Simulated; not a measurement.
# Nb3Si6PbYS2, a composed functional: a self-consistent calculation at fixed positions

Program: an electronic-structure code (development build), plane waves with its own PAW datasets. The cell is a stack of two films. It was generated, and needn't be a real material.

## Input

Lengths are in Å, energies in eV and positions fractional. Keys for the starting density, mixing and convergence are left out.

```yaml
crystal:
  lattice:
    - [7.767682, 0.044176, 0.053745]
    - [-1.181214, 4.324649, -0.097151]
    - [0.054431, -0.168514, 7.750575]
  atoms:
    - { symbol: Nb, position: [0.796569, 0.520306, 0.270124] }
    - { symbol: Nb, position: [0.153609, 0.457651, 0.18354] }
    - { symbol: Nb, position: [0.545128, 0.849821, 0.107952] }
    - { symbol: Si, position: [0.879096, 0.013702, 0.0817] }
    - { symbol: Si, position: [0.060611, 0.847682, 0.36671] }
    - { symbol: Si, position: [0.382405, 0.785006, 0.411718] }
    - { symbol: Si, position: [0.69283, 0.982493, 0.459084] }
    - { symbol: Si, position: [0.275879, 0.987384, 0.063385] }
    - { symbol: Si, position: [0.446609, 0.324835, 0.309467] }
    - { symbol: Pb, position: [0.22587, 0.237401, 0.880613] }
    - { symbol: "Y", position: [0.731385, 0.50622, 0.701902] }
    - { symbol: S, position: [0.009888, 0.184267, 0.57624] }
    - { symbol: S, position: [0.550589, 0.905916, 0.812823] }
kpoints:
  mp_grid: { grid: [3, 4, 3], shift: [0.0, 0.0, 0.0] }
magnetization:
  spin_polarized: false
scf:
  occupations: { method: fermi_dirac }
  lower_state_search: "off"
hamiltonian:
  pseudopotentials: { kind: paw }
  xc: { exchange: { rpw86: 0.72, slater: 0.28 }, correlation: lyp }
basis:
  ecutwfc: 420
```

## Result

- Free energy: -34873.9491 eV per cell, -2682.6115 eV per atom (its zero depends on the PAW datasets)
- Energy extrapolated to zero smearing: -34873.8157 eV per cell
- Valence electrons: 100
- k-points at the start of the run: 19
- Spin: not polarised

Electrons near each atom are the smooth valence density's integral over a sphere (radii in Å: Nb 1.40, Si 1.40, Pb 1.40, Y 1.40, S 1.32). The spheres may overlap, only waves up to 11 Å⁻¹ are summed, and the values aren't ionic charges.

| Atom | Electrons |
|---|---|
| Nb 1 | 11.54 |
| Nb 2 | 11.72 |
| Nb 3 | 11.65 |
| Si 4 | 3.42 |
| Si 5 | 3.74 |
| Si 6 | 3.60 |
| Si 7 | 3.45 |
| Si 8 | 4.69 |
| Si 9 | 3.61 |
| Pb 10 | 12.59 |
| Y 11 | 8.83 |
| S 12 | 5.33 |
| S 13 | 5.52 |

Long-wave Fourier components of the smooth valence density, as its integral over the cell times exp(-iG·r), in electrons:

| h k l | d, Å | Re | Im |
|---|---|---|---|
| 0 0 1 | 7.745 | 12.5 | -15.7 |
| 1 0 0 | 7.505 | -2.01 | 0.75 |
| 1 0 1 | 5.396 | -6.36 | -15.9 |
| 1 0 -1 | 5.383 | -7.22 | -10.2 |
| 0 1 0 | 4.328 | -6.85 | -2.60 |
| 1 -1 0 | 4.254 | 3.26 | 7.90 |
| 0 0 2 | 3.873 | -14.5 | -4.99 |
| 0 1 -1 | 3.848 | -4.77 | -9.26 |
| 1 -1 1 | 3.798 | 6.41 | 20.5 |
| 2 0 0 | 3.752 | -11.8 | -11.7 |
| 0 1 1 | 3.712 | 14.3 | 7.26 |
| 1 -1 -1 | 3.663 | -1.62 | -0.76 |
| 1 0 2 | 3.445 | 5.55 | -8.25 |
| 1 0 -2 | 3.438 | -8.90 | -7.75 |

This state isn't known to be the ground state.
